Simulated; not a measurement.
# Nb2Fe4, LDA with spin-orbit coupling: a self-consistent calculation at fixed positions

Program: an electronic-structure code (development build), plane waves with its own PAW datasets. The cell is a known structure type with other elements put in, at an estimated volume. It was generated, and needn't be a real material.

## Input

Lengths are in Å, energies in eV and positions fractional. Keys for the starting density, mixing and convergence are left out.

```yaml
crystal:
  lattice:
    - [0.0, 3.468053, 3.468053]
    - [3.468053, 0.0, 3.468053]
    - [3.468053, 3.468053, 0.0]
  atoms:
    - { symbol: Nb, position: [0.0, 0.0, 0.0], spin: 1, spin_axis: [0.0, 0.70711, 0.70711] }
    - { symbol: Nb, position: [0.25, 0.25, 0.25], spin: 1, spin_axis: [0.0, 0.70711, 0.70711] }
    - { symbol: Fe, position: [0.625, 0.625, 0.625], spin: 4, spin_axis: [0.0, 0.70711, 0.70711] }
    - { symbol: Fe, position: [0.125, 0.625, 0.625], spin: 4, spin_axis: [0.0, 0.70711, 0.70711] }
    - { symbol: Fe, position: [0.625, 0.625, 0.125], spin: 4, spin_axis: [0.0, 0.70711, 0.70711] }
    - { symbol: Fe, position: [0.625, 0.125, 0.625], spin: 4, spin_axis: [0.0, 0.70711, 0.70711] }
kpoints:
  mp_grid: { grid: [5, 5, 5], shift: [0.0, 0.0, 0.0] }
magnetization:
  noncollinear: true
  spin_orbit: true
scf:
  occupations: { method: gaussian, width: 0.0686 }
hamiltonian:
  pseudopotentials: { kind: paw_fr }
  xc: lda
basis:
  ecutwfc: 420
```

## Result

- Free energy: -26568.1671 eV per cell, -4428.0279 eV per atom (its zero depends on the PAW datasets)
- Energy extrapolated to zero smearing: -26568.1566 eV per cell
- Valence electrons: 90
- k-points at the start of the run: 27
- Spin: spinor wavefunctions
- Total spin moment of the cell: about (0.0, 3.6, 3.6) μB

Electrons near each atom are the smooth valence density's integral over a sphere (radii in Å: Nb 1.40, Fe 1.40). The spheres may overlap, only waves up to 11 Å⁻¹ are summed, and the values aren't ionic charges. The spin moments are the program's own, under a smooth weight round each atom that overlaps its neighbours', so an atom can show some of a neighbour's spin and they needn't add up to the total.

| Atom | Electrons | Spin moment (x, y, z), μB |
|---|---|---|
| Nb 1 | 11.23 | 0.00, -0.18, -0.18 |
| Nb 2 | 11.23 | 0.00, -0.18, -0.18 |
| Fe 3 | 16.08 | 0.00, 1.03, 1.03 |
| Fe 4 | 16.08 | 0.00, 1.03, 1.03 |
| Fe 5 | 16.08 | 0.00, 1.03, 1.03 |
| Fe 6 | 16.08 | 0.00, 1.03, 1.03 |

Long-wave Fourier components of the smooth valence density, as the integral over the cell of the density times exp(-iG·r), in electrons:

| h k l | d, Å | Re | Im |
|---|---|---|---|
| 1 1 1 | 4.005 | -9.76 | -9.76 |
| 0 0 1 | 4.005 | -9.76 | 9.76 |
| 0 1 0 | 4.005 | -9.76 | 9.76 |
| 1 0 0 | 4.005 | -9.76 | 9.76 |
| 0 1 -1 | 2.452 | 10.3 | 0.00 |
| 1 0 -1 | 2.452 | 10.3 | 0.00 |
| 1 1 2 | 2.452 | 10.3 | 0.00 |
| 1 2 1 | 2.452 | 10.3 | 0.00 |
| 1 -1 0 | 2.452 | 10.3 | 0.00 |
| 2 1 1 | 2.452 | 10.3 | 0.00 |
| 1 -1 1 | 2.091 | 16.3 | -16.3 |
| 1 -1 -1 | 2.091 | 16.3 | 16.3 |
| 0 1 2 | 2.091 | 16.3 | 16.3 |
| 0 2 1 | 2.091 | 16.3 | 16.3 |

This state isn't known to be the ground state.
